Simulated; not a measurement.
# Zr2Se2Ge2, a composed functional: a self-consistent calculation at fixed positions

Program: an electronic-structure code (development build), plane waves with its own PAW datasets. The cell matches entry 1527644 of the Crystallography Open Database, at 0.983 times its volume per atom.

## Input

Lengths are in Å, energies in eV and positions fractional. Keys for the starting density, mixing and convergence are left out.

```yaml
crystal:
  lattice:
    - [3.6850447, 0.0, 0.0]
    - [0.0, 3.6850447, 0.0]
    - [0.0, 0.0, 8.22423224]
  atoms:
    - { symbol: Zr, position: [0.0, 0.5, 0.263] }
    - { symbol: Zr, position: [0.5, 0.0, 0.737] }
    - { symbol: Se, position: [0.0, 0.5, 0.62] }
    - { symbol: Se, position: [0.5, 0.0, 0.38] }
    - { symbol: Ge, position: [0.0, 0.0, 0.0] }
    - { symbol: Ge, position: [0.5, 0.5, 0.0] }
kpoints:
  mp_grid: { grid: [5, 5, 3], shift: [0.0, 0.0, 0.5] }
magnetization:
  spin_polarized: false
scf:
  occupations: { method: cold, width: 0.0223 }
  lower_state_search: "off"
hamiltonian:
  pseudopotentials: { kind: paw }
  xc: { exchange: r2scan, correlation: pbe }
basis:
  ecutwfc: 500
```

## Result

- Free energy: -27956.3772 eV per cell, -4659.3962 eV per atom (its zero depends on the PAW datasets)
- Energy extrapolated to zero smearing: -27956.3770 eV per cell
- Valence electrons: 84
- k-points at the start of the run: 12
- Spin: not polarised

Electrons near each atom are the smooth valence density's integral over a sphere (radii in Å: Zr 1.40, Se 1.40, Ge 1.40). The spheres may overlap, only waves up to 11 Å⁻¹ are summed, and the values aren't ionic charges.

| Atom | Electrons |
|---|---|
| Zr 1 | 9.94 |
| Zr 2 | 9.94 |
| Se 3 | 15.28 |
| Se 4 | 15.28 |
| Ge 5 | 13.29 |
| Ge 6 | 13.29 |

Long-wave Fourier components of the smooth valence density, as its integral over the cell times exp(-iG·r), in electrons:

| h k l | d, Å | Re | Im |
|---|---|---|---|
| 0 0 1 | 8.224 | 2.67 | 0.00 |
| 0 0 2 | 4.112 | 8.55 | 0.00 |
| 0 1 1 | 3.363 | 0.00 | -2.77 |
| 0 1 -1 | 3.363 | 0.00 | 2.77 |
| 1 0 1 | 3.363 | 0.00 | 2.77 |
| 1 0 -1 | 3.363 | 0.00 | -2.77 |
| 0 1 2 | 2.744 | 0.00 | 18.9 |
| 0 1 -2 | 2.744 | 0.00 | -18.9 |
| 1 0 2 | 2.744 | 0.00 | -18.9 |
| 1 0 -2 | 2.744 | 0.00 | 18.9 |
| 0 0 3 | 2.741 | 33.7 | 0.00 |
| 1 1 0 | 2.606 | -11.8 | 0.00 |
| 1 -1 0 | 2.606 | -11.8 | 0.00 |
| 1 1 1 | 2.484 | 31.9 | 0.00 |

This state isn't known to be the ground state.
